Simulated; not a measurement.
# Eu2As2V2F2, r2SCAN +U: a self-consistent calculation at fixed positions

Program: an electronic-structure code (development build), plane waves with its own PAW datasets. The cell is a known structure type with other elements put in, at an estimated volume. It was generated, and needn't be a real material.

## Input

Lengths are in Å, energies in eV and positions fractional. Keys for the starting density, mixing and convergence are left out.

```yaml
crystal:
  lattice:
    - [4.09330669, 0.0, 0.0]
    - [0.0, 4.09330669, 0.0]
    - [0.0, 0.0, 9.01995984]
  atoms:
    - { symbol: Eu, position: [0.5, 0.0, 0.34531] }
    - { symbol: Eu, position: [0.0, 0.5, 0.65469] }
    - { symbol: As, position: [0.0, 0.5, 0.1684] }
    - { symbol: As, position: [0.5, 0.0, 0.8316] }
    - { symbol: V, position: [0.0, 0.0, 0.0] }
    - { symbol: V, position: [0.5, 0.5, 0.0] }
    - { symbol: F, position: [0.5, 0.5, 0.5] }
    - { symbol: F, position: [0.0, 0.0, 0.5] }
kpoints:
  mp_grid: { grid: [5, 5, 2], shift: [0.5, 0.5, 0.0] }
magnetization:
  spin_polarized: false
scf:
  occupations: { method: gaussian, width: 0.1014 }
hamiltonian:
  pseudopotentials: { kind: paw }
  xc: r2scan
  hubbard:
    projectors: atomic
    sites:
      - { species: Eu, l: f, u_eff: 3.98 }
      - { species: V, l: d, u_eff: 5.21 }
basis:
  ecutwfc: 500
```

## Result

- Free energy: -34726.1798 eV per cell, -4340.7725 eV per atom (its zero depends on the PAW datasets)
- Energy extrapolated to zero smearing: -34726.1478 eV per cell
- Valence electrons: 104
- k-points at the start of the run: 26 (the crystal's symmetry wasn't imposed)
- Spin: not polarised

Electrons near each atom are the smooth valence density's integral over a sphere (radii in Å: Eu 1.40, As 1.40, V 1.40, F 0.96). The spheres may overlap, only waves up to 11 Å⁻¹ are summed, and the values aren't ionic charges.

| Atom | Electrons |
|---|---|
| Eu 1 | 14.60 |
| Eu 2 | 14.60 |
| As 3 | 14.36 |
| As 4 | 14.36 |
| V 5 | 12.15 |
| V 6 | 12.15 |
| F 7 | 6.76 |
| F 8 | 6.76 |

Eigenvalues of the Hubbard occupation matrices (for one spin):

- Eu 1 4f: 0.01 0.01 0.01 0.24 1.00 1.00 1.00
- Eu 2 4f: 0.01 0.01 0.01 0.24 1.00 1.00 1.00
- V 5 3d: 0.18 0.19 0.20 0.84 0.86
- V 6 3d: 0.18 0.19 0.20 0.84 0.86

Long-wave Fourier components of the smooth valence density, as its integral over the cell times exp(-iG·r), in electrons:

| h k l | d, Å | Re | Im |
|---|---|---|---|
| 0 0 1 | 9.020 | 7.34 | 0.00 |
| 0 0 2 | 4.510 | 11.1 | 0.00 |
| 0 1 0 | 4.093 | 0.00 | 0.03 |
| 0 1 1 | 3.727 | 0.00 | 1.43 |
| 0 1 -1 | 3.727 | 0.00 | -1.32 |
| 1 0 1 | 3.727 | 0.00 | -1.35 |
| 1 0 -1 | 3.727 | 0.00 | 1.36 |
| 0 1 2 | 3.031 | 0.00 | 35.5 |
| 0 1 -2 | 3.031 | 0.00 | -35.4 |
| 1 0 2 | 3.031 | 0.00 | -35.4 |
| 1 0 -2 | 3.031 | 0.00 | 35.4 |
| 0 0 3 | 3.007 | 4.22 | 0.00 |
| 1 1 0 | 2.894 | -11.3 | 0.00 |
| 1 -1 0 | 2.894 | -11.3 | 0.00 |

This state isn't known to be the ground state.
